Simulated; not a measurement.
# Ag6Te4Rb2, PBE: a self-consistent calculation at fixed positions

Program: an electronic-structure code (development build), plane waves with its own PAW datasets. The cell matches entry 1510038 of the Crystallography Open Database, at 1.007 times its volume per atom.

## Input

Lengths are in Å, energies in eV and positions fractional. Keys for the starting density, mixing and convergence are left out.

```yaml
crystal:
  lattice:
    - [0.0, 4.62709, 0.0]
    - [8.792172, -2.313545, 0.0]
    - [3.594779, 0.0, -8.452351]
  atoms:
    - { symbol: Ag, position: [0.6925, 0.385, 0.542] }
    - { symbol: Ag, position: [0.3075, 0.615, 0.458] }
    - { symbol: Te, position: [0.5204, 0.0408, 0.7735] }
    - { symbol: Te, position: [0.4796, 0.9592, 0.2265] }
    - { symbol: Te, position: [0.2018, 0.4036, 0.2991] }
    - { symbol: Te, position: [0.7982, 0.5964, 0.7009] }
    - { symbol: Ag, position: [0.0622, 0.1244, 0.5922] }
    - { symbol: Ag, position: [0.9378, 0.8756, 0.4078] }
    - { symbol: Rb, position: [0.1347, 0.2694, 0.9535] }
    - { symbol: Rb, position: [0.8653, 0.7306, 0.0465] }
    - { symbol: Ag, position: [0.5878, 0.1756, 0.3745] }
    - { symbol: Ag, position: [0.4122, 0.8244, 0.6255] }
kpoints:
  mp_grid: { grid: [4, 3, 2], shift: [0.5, 0.5, 0.5] }
magnetization:
  spin_polarized: false
scf:
  occupations: { method: fermi_dirac }
  lower_state_search: "off"
hamiltonian:
  pseudopotentials: { kind: paw }
  xc: pbe
basis:
  ecutwfc: 420
```

## Result

- Free energy: -80002.5639 eV per cell, -6666.8803 eV per atom (its zero depends on the PAW datasets)
- Energy extrapolated to zero smearing: -80002.5635 eV per cell
- Valence electrons: 196
- k-points at the start of the run: 12
- Spin: not polarised

Electrons near each atom are the smooth valence density's integral over a sphere (radii in Å: Ag 1.40, Te 1.40, Rb 1.40). The spheres may overlap, only waves up to 11 Å⁻¹ are summed, and the values aren't ionic charges.

| Atom | Electrons |
|---|---|
| Ag 1 | 18.01 |
| Ag 2 | 18.01 |
| Te 3 | 14.16 |
| Te 4 | 14.16 |
| Te 5 | 14.11 |
| Te 6 | 14.11 |
| Ag 7 | 18.05 |
| Ag 8 | 18.05 |
| Rb 9 | 7.45 |
| Rb 10 | 7.45 |
| Ag 11 | 18.03 |
| Ag 12 | 18.03 |

Long-wave Fourier components of the smooth valence density, as its integral over the cell times exp(-iG·r), in electrons:

| h k l | d, Å | Re | Im |
|---|---|---|---|
| 0 0 1 | 8.452 | -79.4 | 0.00 |
| 0 1 0 | 8.091 | 17.0 | 0.00 |
| 0 1 1 | 7.489 | -3.74 | 0.00 |
| 0 1 -1 | 4.956 | 8.88 | 0.00 |
| 0 1 2 | 4.547 | -5.08 | 0.00 |
| 1 0 0 | 4.449 | -17.8 | 0.00 |
| 1 -1 0 | 4.449 | -17.8 | 0.00 |
| 0 2 1 | 4.377 | 22.4 | 0.00 |
| 0 0 2 | 4.226 | 5.47 | 0.00 |
| 1 0 1 | 4.124 | -5.11 | 0.00 |
| 1 -1 -1 | 4.124 | -5.11 | 0.00 |
| 0 2 0 | 4.045 | 3.91 | 0.00 |
| 1 0 -1 | 3.773 | 17.4 | 0.00 |
| 1 -1 1 | 3.773 | 17.4 | 0.00 |

This state isn't known to be the ground state.
